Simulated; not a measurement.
# ZnPF5, PBE: a self-consistent calculation at fixed positions

Program: an electronic-structure code (development build), plane waves with its own PAW datasets. The cell is a known structure type with other elements put in, then strained and with its atoms displaced. It was generated, and needn't be a real material.

## Input

Lengths are in Å, energies in eV and positions fractional. Keys for the starting density, mixing and convergence are left out.

```yaml
crystal:
  lattice:
    - [-0.035846, -0.067851, 3.706419]
    - [3.684871, -3.19014, 1.875073]
    - [3.775101, 3.254694, -1.948606]
  atoms:
    - { symbol: Zn, position: [0.000275, 0.995124, 0.990321] }
    - { symbol: P, position: [0.994145, 0.508404, 0.527088] }
    - { symbol: F, position: [0.044009, 0.739894, 0.768936] }
    - { symbol: F, position: [0.947603, 0.225683, 0.258854] }
    - { symbol: F, position: [0.520055, 0.507459, 0.523311] }
    - { symbol: F, position: [0.684591, 0.786202, 0.198725] }
    - { symbol: F, position: [0.268539, 0.234209, 0.79775] }
kpoints:
  mp_grid: { grid: [6, 4, 4], shift: [0.5, 0.5, 0.0] }
magnetization:
  spin_polarized: false
scf:
  occupations: { method: fermi_dirac }
  lower_state_search: "off"
hamiltonian:
  pseudopotentials: { kind: paw }
  xc: pbe
basis:
  ecutwfc: 420
```

## Result

- Free energy: -8115.2433 eV per cell, -1159.3205 eV per atom (its zero depends on the PAW datasets)
- Energy extrapolated to zero smearing: -8115.2433 eV per cell
- Valence electrons: 52
- k-points at the start of the run: 48
- Spin: not polarised

Electrons near each atom are the smooth valence density's integral over a sphere (radii in Å: Zn 1.40, P 1.39, F 0.96). The spheres may overlap, only waves up to 11 Å⁻¹ are summed, and the values aren't ionic charges.

| Atom | Electrons |
|---|---|
| Zn 1 | 11.61 |
| P 2 | 6.10 |
| F 3 | 6.82 |
| F 4 | 6.71 |
| F 5 | 6.80 |
| F 6 | 6.71 |
| F 7 | 6.77 |

Long-wave Fourier components of the smooth valence density, as its integral over the cell times exp(-iG·r), in electrons:

| h k l | d, Å | Re | Im |
|---|---|---|---|
| 0 0 1 | 4.885 | 5.03 | 1.83 |
| 0 1 0 | 4.806 | 3.29 | 0.65 |
| 0 1 1 | 3.729 | 17.0 | -1.64 |
| 1 0 -1 | 3.343 | -1.88 | -2.58 |
| 1 1 0 | 3.292 | 4.98 | -1.14 |
| 1 1 -1 | 3.254 | 13.0 | 2.23 |
| 0 1 -1 | 3.187 | 16.9 | 3.43 |
| 1 0 0 | 3.153 | 12.5 | 0.61 |
| 1 0 -2 | 2.483 | -8.98 | -3.82 |
| 0 0 2 | 2.443 | -4.34 | 0.77 |
| 1 2 0 | 2.422 | -5.44 | -0.74 |
| 1 -1 -1 | 2.417 | -6.84 | -1.12 |
| 0 2 0 | 2.403 | -5.14 | -0.95 |
| 1 1 1 | 2.398 | -8.76 | 1.24 |

This state isn't known to be the ground state.
